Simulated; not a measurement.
# S6B2H6, r2SCAN: a self-consistent calculation at fixed positions

Program: an electronic-structure code (development build), plane waves with its own PAW datasets. The cell is a known structure type with other elements put in, at an estimated volume. It was generated, and needn't be a real material.

## Input

Lengths are in Å, energies in eV and positions fractional. Keys for the starting density, mixing and convergence are left out.

```yaml
crystal:
  lattice:
    - [8.521178, 0.0, 0.0]
    - [-4.260589, 7.379561, 0.0]
    - [0.0, 0.0, 3.468188]
  atoms:
    - { symbol: S, position: [0.5695, 0.1593, 0.25] }
    - { symbol: S, position: [0.4102, 0.5695, 0.75] }
    - { symbol: S, position: [0.8407, 0.4102, 0.25] }
    - { symbol: S, position: [0.4305, 0.8407, 0.75] }
    - { symbol: S, position: [0.5898, 0.4305, 0.25] }
    - { symbol: S, position: [0.1593, 0.5898, 0.75] }
    - { symbol: B, position: [0.6667, 0.3333, 0.25] }
    - { symbol: B, position: [0.3334, 0.6667, 0.75] }
    - { symbol: H, position: [0.2963, 0.3551, 0.25] }
    - { symbol: H, position: [0.9412, 0.2963, 0.75] }
    - { symbol: H, position: [0.6449, 0.9412, 0.25] }
    - { symbol: H, position: [0.7037, 0.6449, 0.75] }
    - { symbol: H, position: [0.0588, 0.7037, 0.25] }
    - { symbol: H, position: [0.3551, 0.0588, 0.75] }
kpoints:
  mp_grid: { grid: [3, 3, 5], shift: [0.0, 0.0, 0.0] }
magnetization:
  spin_polarized: false
scf:
  occupations: { method: fermi_dirac }
  lower_state_search: "off"
hamiltonian:
  pseudopotentials: { kind: paw }
  xc: r2scan
basis:
  ecutwfc: 500
```

## Result

- Free energy: -5787.6301 eV per cell, -413.4021 eV per atom (its zero depends on the PAW datasets)
- Energy extrapolated to zero smearing: -5787.5977 eV per cell
- Valence electrons: 48
- k-points at the start of the run: 15
- Spin: not polarised

Electrons near each atom are the smooth valence density's integral over a sphere (radii in Å: S 1.32, B 1.15, H 0.66). The spheres may overlap, only waves up to 11 Å⁻¹ are summed, and the values aren't ionic charges.

| Atom | Electrons |
|---|---|
| S 1 | 6.31 |
| S 2 | 6.31 |
| S 3 | 6.31 |
| S 4 | 6.31 |
| S 5 | 6.31 |
| S 6 | 6.31 |
| B 7 | 6.83 |
| B 8 | 6.83 |
| H 9 | 0.43 |
| H 10 | 0.43 |
| H 11 | 0.43 |
| H 12 | 0.43 |
| H 13 | 0.43 |
| H 14 | 0.43 |

Long-wave Fourier components of the smooth valence density, as its integral over the cell times exp(-iG·r), in electrons:

| h k l | d, Å | Re | Im |
|---|---|---|---|
| 0 1 0 | 7.380 | -15.2 | 0.00 |
| 1 0 0 | 7.380 | -15.2 | 0.00 |
| 1 -1 0 | 7.380 | -15.2 | 0.00 |
| 1 1 0 | 4.261 | 9.00 | 0.00 |
| 1 -2 0 | 4.261 | 9.00 | 0.00 |
| 2 -1 0 | 4.261 | 9.00 | 0.00 |
| 0 2 0 | 3.690 | 2.05 | 0.00 |
| 2 0 0 | 3.690 | 2.05 | 0.00 |
| 2 -2 0 | 3.690 | 2.05 | 0.00 |
| 0 1 1 | 3.139 | -12.4 | 0.00 |
| 0 1 -1 | 3.139 | 12.4 | 0.00 |
| 1 0 1 | 3.139 | 12.4 | 0.00 |
| 1 0 -1 | 3.139 | -12.4 | 0.00 |
| 1 -1 1 | 3.139 | -12.4 | 0.00 |

This state isn't known to be the ground state.
